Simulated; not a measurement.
# Ca2Cu2F8, r2SCAN: a self-consistent calculation at fixed positions

Program: an electronic-structure code (development build), plane waves with its own PAW datasets. The cell is strained, with displaced atoms. It was generated, and needn't be a real material.

## Input

Lengths are in Å, energies in eV and positions fractional. Keys for the starting density, mixing and convergence are left out.

```yaml
crystal:
  lattice:
    - [0.09788, 5.199599, -0.116514]
    - [5.275113, 0.09788, -0.016819]
    - [2.702636, 2.760551, -5.129292]
  atoms:
    - { symbol: Ca, position: [0.250709, 0.243577, 0.500616] }
    - { symbol: Ca, position: [0.746872, 0.749832, 0.50652] }
    - { symbol: Cu, position: [0.490236, 0.999988, 0.991518] }
    - { symbol: Cu, position: [3.4e-05, 0.505071, 0.00224] }
    - { symbol: F, position: [0.809465, 0.296409, 0.751345] }
    - { symbol: F, position: [0.305538, 0.458772, 0.740291] }
    - { symbol: F, position: [0.459159, 0.950388, 0.736848] }
    - { symbol: F, position: [0.966357, 0.818946, 0.732599] }
    - { symbol: F, position: [0.696539, 0.545585, 0.259305] }
    - { symbol: F, position: [0.197595, 0.696999, 0.246324] }
    - { symbol: F, position: [0.063906, 0.180721, 0.26157] }
    - { symbol: F, position: [0.551857, 0.052715, 0.251078] }
kpoints:
  mp_grid: { grid: [4, 4, 4], shift: [0.0, 0.5, 0.0] }
magnetization:
  spin_polarized: false
scf:
  occupations: { method: fermi_dirac }
  lower_state_search: "off"
hamiltonian:
  pseudopotentials: { kind: paw }
  xc: r2scan
basis:
  ecutwfc: 500
```

## Result

- Free energy: -23395.6704 eV per cell, -1949.6392 eV per atom (its zero depends on the PAW datasets)
- Energy extrapolated to zero smearing: -23395.5469 eV per cell
- Valence electrons: 114
- k-points at the start of the run: 32
- Spin: not polarised

Electrons near each atom are the smooth valence density's integral over a sphere (radii in Å: Ca 1.40, Cu 1.40, F 0.96). The spheres may overlap, only waves up to 11 Å⁻¹ are summed, and the values aren't ionic charges.

| Atom | Electrons |
|---|---|
| Ca 1 | 8.70 |
| Ca 2 | 8.64 |
| Cu 3 | 19.42 |
| Cu 4 | 19.41 |
| F 5 | 6.79 |
| F 6 | 6.79 |
| F 7 | 6.80 |
| F 8 | 6.78 |
| F 9 | 6.80 |
| F 10 | 6.80 |
| F 11 | 6.76 |
| F 12 | 6.76 |

Long-wave Fourier components of the smooth valence density, as its integral over the cell times exp(-iG·r), in electrons:

| h k l | d, Å | Re | Im |
|---|---|---|---|
| 0 0 1 | 5.059 | 15.9 | 0.93 |
| 1 0 1 | 4.705 | -0.36 | -1.59 |
| 0 1 1 | 4.685 | -0.95 | 1.56 |
| 0 1 0 | 4.666 | 1.61 | 0.48 |
| 1 0 0 | 4.539 | -0.14 | -1.81 |
| 1 1 1 | 3.771 | -27.2 | 0.18 |
| 1 -1 0 | 3.633 | -27.0 | -1.51 |
| 1 1 2 | 3.076 | -39.3 | -1.28 |
| 1 -1 1 | 2.990 | -42.4 | -2.12 |
| 1 1 0 | 2.973 | -38.1 | -0.50 |
| 1 -1 -1 | 2.913 | -38.5 | 0.11 |
| 1 0 2 | 2.888 | -0.67 | -1.80 |
| 0 1 2 | 2.848 | 1.58 | 1.61 |
| 0 1 -1 | 2.834 | -0.34 | -0.89 |

This state isn't known to be the ground state.
